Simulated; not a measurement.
# Bi2Cl4Mg2S2, HSE06: a self-consistent calculation at fixed positions

Program: an electronic-structure code (development build), plane waves with its own PAW datasets. The cell is a known structure type with other elements put in, at an estimated volume. It was generated, and needn't be a real material.

## Input

Lengths are in Å, energies in eV and positions fractional. Keys for the starting density, mixing and convergence are left out.

```yaml
crystal:
  lattice:
    - [4.034045, 0.0, 0.0]
    - [2.017023, -6.49777, 0.0]
    - [0.0, 0.0, -8.73789]
  atoms:
    - { symbol: Bi, position: [0.2997, 0.4006, 0.75] }
    - { symbol: Bi, position: [0.7003, 0.5994, 0.25] }
    - { symbol: Cl, position: [0.35239, 0.29522, 0.43825] }
    - { symbol: Cl, position: [0.64761, 0.70478, 0.93825] }
    - { symbol: Cl, position: [0.64761, 0.70478, 0.56175] }
    - { symbol: Cl, position: [0.35239, 0.29522, 0.06175] }
    - { symbol: Mg, position: [0.0, 0.0, 0.5] }
    - { symbol: Mg, position: [0.0, 0.0, 0.0] }
    - { symbol: S, position: [0.93727, 0.12546, 0.75] }
    - { symbol: S, position: [0.06273, 0.87454, 0.25] }
kpoints:
  mp_grid: { grid: [3, 2, 1], shift: [0, 0, 0] }
magnetization:
  spin_polarized: false
scf:
  occupations: { method: gaussian, width: 0.0295 }
hamiltonian:
  pseudopotentials: { kind: paw }
  xc: hse06
basis:
  ecutwfc: 420
```

## Result

The hybrid ran on the mesh above. Its free energy and density were then corrected to a 5×3×2 mesh, by adding the change that a PBE run showed between the two meshes.

- Free energy: -34782.5989 eV per cell, -3478.2599 eV per atom (its zero depends on the PAW datasets)
- Valence electrons: 90
- k-points at the start of the run: 4
- Spin: not polarised

Electrons near each atom are the smooth valence density's integral over a sphere (radii in Å: Bi 1.40, Cl 1.28, Mg 1.40, S 1.32). The spheres may overlap, only waves up to 11 Å⁻¹ are summed, and the values aren't ionic charges.

| Atom | Electrons |
|---|---|
| Bi 1 | 12.64 |
| Bi 2 | 12.64 |
| Cl 3 | 6.22 |
| Cl 4 | 6.22 |
| Cl 5 | 6.22 |
| Cl 6 | 6.22 |
| Mg 7 | 8.96 |
| Mg 8 | 8.96 |
| S 9 | 5.46 |
| S 10 | 5.46 |

Long-wave Fourier components of the smooth valence density, as its integral over the cell times exp(-iG·r), in electrons:

| h k l | d, Å | Re | Im |
|---|---|---|---|
| 0 1 0 | 6.498 | -2.28 | 0.00 |
| 0 1 1 | 5.214 | 12.0 | 0.00 |
| 0 1 -1 | 5.214 | -12.0 | 0.00 |
| 0 0 2 | 4.369 | 0.95 | 0.00 |
| 1 0 0 | 3.853 | 5.18 | 0.00 |
| 1 1 0 | 3.853 | 5.17 | 0.00 |
| 0 1 2 | 3.626 | 21.7 | 0.00 |
| 0 1 -2 | 3.626 | 21.7 | 0.00 |
| 1 0 1 | 3.525 | 9.63 | 0.00 |
| 1 0 -1 | 3.525 | -9.63 | 0.00 |
| 1 1 1 | 3.525 | -9.62 | 0.00 |
| 1 1 -1 | 3.525 | 9.62 | 0.00 |
| 0 2 0 | 3.249 | 6.66 | 0.00 |
| 0 2 1 | 3.045 | -6.56 | 0.00 |

This state isn't known to be the ground state.
